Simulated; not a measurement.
# O8Mg2Na4Si2, PBEsol: a self-consistent calculation at fixed positions

Program: an electronic-structure code (development build), plane waves with its own PAW datasets. The cell is a slab in vacuum. It was generated, and needn't be a real material.

## Input

Lengths are in Å, energies in eV and positions fractional. Keys for the starting density, mixing and convergence are left out.

```yaml
crystal:
  lattice:
    - [5.124677, 0.0, 0.0]
    - [0.005474, 5.393988, 0.0]
    - [0.0, 0.0, 22.9054272]
  atoms:
    - { symbol: O, position: [0.422554, 0.391165, 0.37109109] }
    - { symbol: O, position: [0.925876, 0.562389, 0.52492287] }
    - { symbol: O, position: [0.311865, 0.249353, 0.54286861] }
    - { symbol: O, position: [0.812143, 0.69359, 0.3918506] }
    - { symbol: Mg, position: [0.001782, 0.771205, 0.45946851] }
    - { symbol: Mg, position: [0.478243, 0.126657, 0.61417832] }
    - { symbol: O, position: [0.354575, 0.751487, 0.43999452] }
    - { symbol: O, position: [0.84948, 0.143259, 0.59299031] }
    - { symbol: O, position: [0.418119, 0.770561, 0.62890891] }
    - { symbol: O, position: [0.919837, 0.123254, 0.47677082] }
    - { symbol: Na, position: [0.985103, 0.731632, 0.612646] }
    - { symbol: Na, position: [0.482287, 0.151741, 0.45742836] }
    - { symbol: Na, position: [0.979344, 0.312512, 0.3859939] }
    - { symbol: Na, position: [0.471287, 0.633798, 0.53579419] }
    - { symbol: Si, position: [0.99859, 0.263359, 0.53648373] }
    - { symbol: Si, position: [0.49994, 0.674372, 0.3834771] }
kpoints:
  mp_grid: { grid: [4, 4, 1], shift: [0.0, 0.0, 0.0] }
magnetization:
  spin_polarized: false
scf:
  occupations: { method: fermi_dirac }
  lower_state_search: "off"
hamiltonian:
  pseudopotentials: { kind: paw }
  xc: pbesol
efield:
  axis: 3
  dipole_correction: true
  amplitude: -0.23
basis:
  ecutwfc: 420
```

## Result

- Free energy: -15469.4170 eV per cell, -966.8386 eV per atom (its zero depends on the PAW datasets)
- Energy extrapolated to zero smearing: -15469.3441 eV per cell
- Valence electrons: 112
- k-points at the start of the run: 10
- Spin: not polarised

Electrons near each atom are the smooth valence density's integral over a sphere (radii in Å: O 0.95, Mg 1.40, Na 1.40, Si 1.40). The spheres may overlap, only waves up to 11 Å⁻¹ are summed, and the values aren't ionic charges.

| Atom | Electrons |
|---|---|
| O 1 | 5.74 |
| O 2 | 5.82 |
| O 3 | 5.86 |
| O 4 | 5.82 |
| Mg 5 | 10.25 |
| Mg 6 | 9.49 |
| O 7 | 5.90 |
| O 8 | 5.79 |
| O 9 | 5.52 |
| O 10 | 5.85 |
| Na 11 | 8.41 |
| Na 12 | 8.50 |
| Na 13 | 8.37 |
| Na 14 | 8.49 |
| Si 15 | 7.26 |
| Si 16 | 6.63 |

Long-wave Fourier components of the smooth valence density, as its integral over the cell times exp(-iG·r), in electrons:

| h k l | d, Å | Re | Im |
|---|---|---|---|
| 0 0 1 | 22.905 | -95.6 | 0.96 |
| 0 0 2 | 11.453 | 55.0 | -1.11 |
| 0 0 3 | 7.635 | -10.1 | -0.10 |
| 0 0 4 | 5.726 | -19.4 | 2.66 |
| 0 1 0 | 5.394 | -2.10 | 3.40 |
| 0 1 1 | 5.250 | -1.94 | 6.10 |
| 0 1 -1 | 5.250 | 4.59 | -11.6 |
| 1 0 0 | 5.125 | 0.07 | -1.82 |
| 1 0 1 | 5.001 | 0.26 | -2.37 |
| 1 0 -1 | 5.001 | -2.98 | 5.66 |
| 0 1 2 | 4.880 | 3.14 | -9.78 |
| 0 1 -2 | 4.880 | -2.56 | 12.5 |
| 1 0 2 | 4.678 | 1.79 | 4.75 |
| 1 0 -2 | 4.678 | 6.14 | -7.65 |

This state isn't known to be the ground state.
